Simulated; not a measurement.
# Hg2Ce2Cs2Se6, PBE: a self-consistent calculation at fixed positions

Program: an electronic-structure code (development build), plane waves with its own PAW datasets. The cell is strained, with displaced atoms. It was generated, and needn't be a real material.

## Input

Lengths are in Å, energies in eV and positions fractional. Keys for the starting density, mixing and convergence are left out.

```yaml
crystal:
  lattice:
    - [4.397563, 0.0687, -0.074702]
    - [2.074909, -7.946005, -0.131984]
    - [0.193366, -0.135854, -11.499796]
  atoms:
    - { symbol: Hg, position: [0.469459, 0.069239, 0.755208] }
    - { symbol: Hg, position: [0.54963, 0.901938, 0.255851] }
    - { symbol: Ce, position: [0.003915, 0.982737, 0.016309] }
    - { symbol: Ce, position: [0.995303, 0.006281, 0.500503] }
    - { symbol: Cs, position: [0.762894, 0.523569, 0.748254] }
    - { symbol: Cs, position: [0.238944, 0.479497, 0.247843] }
    - { symbol: Se, position: [0.349747, 0.248242, 0.94621] }
    - { symbol: Se, position: [0.619071, 0.748463, 0.458224] }
    - { symbol: Se, position: [0.636227, 0.764924, 0.062551] }
    - { symbol: Se, position: [0.400763, 0.245958, 0.529344] }
    - { symbol: Se, position: [0.077746, 0.88868, 0.752881] }
    - { symbol: Se, position: [0.927222, 0.104131, 0.239683] }
kpoints:
  mp_grid: { grid: [4, 3, 2], shift: [0.5, 0.5, 0.5] }
magnetization:
  spin_polarized: false
scf:
  occupations: { method: fermi_dirac }
  lower_state_search: "off"
hamiltonian:
  pseudopotentials: { kind: paw }
  xc: pbe
basis:
  ecutwfc: 420
```

## Result

- Free energy: -84947.9317 eV per cell, -7078.9943 eV per atom (its zero depends on the PAW datasets)
- Energy extrapolated to zero smearing: -84947.6014 eV per cell
- Valence electrons: 178
- k-points at the start of the run: 12
- Spin: not polarised

Electrons near each atom are the smooth valence density's integral over a sphere (radii in Å: Hg 1.40, Ce 1.40, Cs 1.40, Se 1.40). The spheres may overlap, only waves up to 11 Å⁻¹ are summed, and the values aren't ionic charges.

| Atom | Electrons |
|---|---|
| Hg 1 | 18.63 |
| Hg 2 | 18.69 |
| Ce 3 | 9.35 |
| Ce 4 | 9.27 |
| Cs 5 | 6.68 |
| Cs 6 | 6.69 |
| Se 7 | 14.99 |
| Se 8 | 15.00 |
| Se 9 | 15.18 |
| Se 10 | 15.00 |
| Se 11 | 15.10 |
| Se 12 | 15.12 |

Long-wave Fourier components of the smooth valence density, as its integral over the cell times exp(-iG·r), in electrons:

| h k l | d, Å | Re | Im |
|---|---|---|---|
| 0 0 1 | 11.492 | -0.12 | -3.03 |
| 0 1 0 | 7.976 | 62.7 | 4.12 |
| 0 1 1 | 6.629 | 16.8 | 0.13 |
| 0 1 -1 | 6.479 | -12.7 | 0.24 |
| 0 0 2 | 5.746 | -11.0 | -0.23 |
| 0 1 2 | 4.717 | -16.6 | -6.14 |
| 0 1 -2 | 4.609 | -26.5 | -3.17 |
| 1 0 0 | 4.271 | -28.4 | 2.00 |
| 1 1 0 | 4.202 | -30.2 | 0.56 |
| 1 0 1 | 4.039 | 26.0 | -2.38 |
| 1 1 1 | 3.998 | -16.2 | 0.34 |
| 0 2 0 | 3.988 | -8.48 | 4.86 |
| 1 0 -1 | 3.969 | -15.1 | -2.37 |
| 1 1 -1 | 3.898 | 11.3 | -0.18 |

This state isn't known to be the ground state.
